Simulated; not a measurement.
# Ni2H2DyBe2N2Hf2, PBE +U: a self-consistent calculation at fixed positions

Program: an electronic-structure code (development build), plane waves with its own PAW datasets. The cell is a stack of two films. It was generated, and needn't be a real material.

## Input

Lengths are in Å, energies in eV and positions fractional. Keys for the starting density, mixing and convergence are left out.

```yaml
crystal:
  lattice:
    - [3.667928, -0.008604, -0.018642]
    - [-0.965096, 3.15401, -0.006816]
    - [-0.058104, -0.042071, 11.41074]
  atoms:
    - { symbol: Ni, position: [0.323433, 0.108811, 0.102522], spin: -2.0 }
    - { symbol: Ni, position: [0.653138, 0.713901, 0.084986], spin: -2.0 }
    - { symbol: H, position: [0.601431, 0.82179, 0.268] }
    - { symbol: H, position: [0.300486, 0.064052, 0.298611] }
    - { symbol: Dy, position: [0.909668, 0.438933, 0.282589], spin: 5.0 }
    - { symbol: Be, position: [0.306318, 0.976785, 0.695747] }
    - { symbol: Be, position: [0.8556, 0.528479, 0.905685] }
    - { symbol: "N", position: [0.384203, 0.034529, 0.477674] }
    - { symbol: "N", position: [0.795181, 0.515605, 0.543498] }
    - { symbol: Hf, position: [0.339173, 0.530578, 0.579391] }
    - { symbol: Hf, position: [0.815668, 0.047536, 0.456604] }
kpoints:
  mp_grid: { grid: [5, 6, 2], shift: [0.0, 0.0, 0.0] }
magnetization:
  spin_polarized: true
scf:
  occupations: { method: gaussian, width: 0.1286 }
hamiltonian:
  pseudopotentials: { kind: paw }
  xc: pbe
  hubbard:
    projectors: all-electron-ortho-atomic
    sites:
      - { species: Dy, l: f, u_eff: 3.09 }
      - { species: Ni, l: d, u_eff: 5.15 }
basis:
  ecutwfc: 420
```

## Result

- Free energy: -54689.3819 eV per cell, -4971.7620 eV per atom (its zero depends on the PAW datasets)
- Energy extrapolated to zero smearing: -54689.3656 eV per cell
- Valence electrons: 124
- k-points at the start of the run: 32
- Spin: collinear
- Total spin moment of the cell: about 3.5 μB

Electrons near each atom are the smooth valence density's integral over a sphere (radii in Å: Ni 1.38, H 0.66, Dy 1.40, Be 1.31, N 1.02, Hf 1.40). The spheres may overlap, only waves up to 11 Å⁻¹ are summed, and the values aren't ionic charges. The spin moments are the program's own, from other spheres that don't overlap.

| Atom | Electrons | Spin moment, μB |
|---|---|---|
| Ni 1 | 18.04 | -0.97 |
| Ni 2 | 18.28 | -0.38 |
| H 3 | 0.72 | -0.01 |
| H 4 | 0.69 | -0.02 |
| Dy 5 | 18.38 | 4.66 |
| Be 6 | 2.24 | 0.00 |
| Be 7 | 1.12 | 0.01 |
| N 8 | 6.01 | 0.00 |
| N 9 | 5.77 | 0.00 |
| Hf 10 | 26.03 | 0.00 |
| Hf 11 | 26.78 | 0.00 |

Long-wave Fourier components of the smooth valence density, as its integral over the cell times exp(-iG·r), in electrons:

| h k l | d, Å | Re | Im |
|---|---|---|---|
| 0 0 1 | 11.410 | -30.0 | -31.6 |
| 0 0 2 | 5.705 | 34.8 | -31.0 |
| 0 0 3 | 3.803 | -17.3 | -8.99 |
| 1 0 0 | 3.505 | -8.09 | 8.52 |
| 1 0 -1 | 3.361 | -27.4 | 4.29 |
| 1 0 1 | 3.339 | 5.88 | -12.9 |
| 0 1 0 | 3.152 | -3.80 | -1.73 |
| 0 1 -1 | 3.044 | 12.3 | 16.5 |
| 0 1 1 | 3.032 | 0.20 | -0.17 |
| 1 0 -2 | 3.002 | 8.50 | -24.5 |
| 1 0 2 | 2.970 | -38.0 | 29.9 |
| 0 0 4 | 2.853 | -4.13 | -29.1 |
| 1 -1 0 | 2.788 | 8.76 | 15.7 |
| 0 1 -2 | 2.767 | 4.61 | -8.23 |

This state isn't known to be the ground state. An open f shell has many self-consistent states, and a run often ends in a higher one.
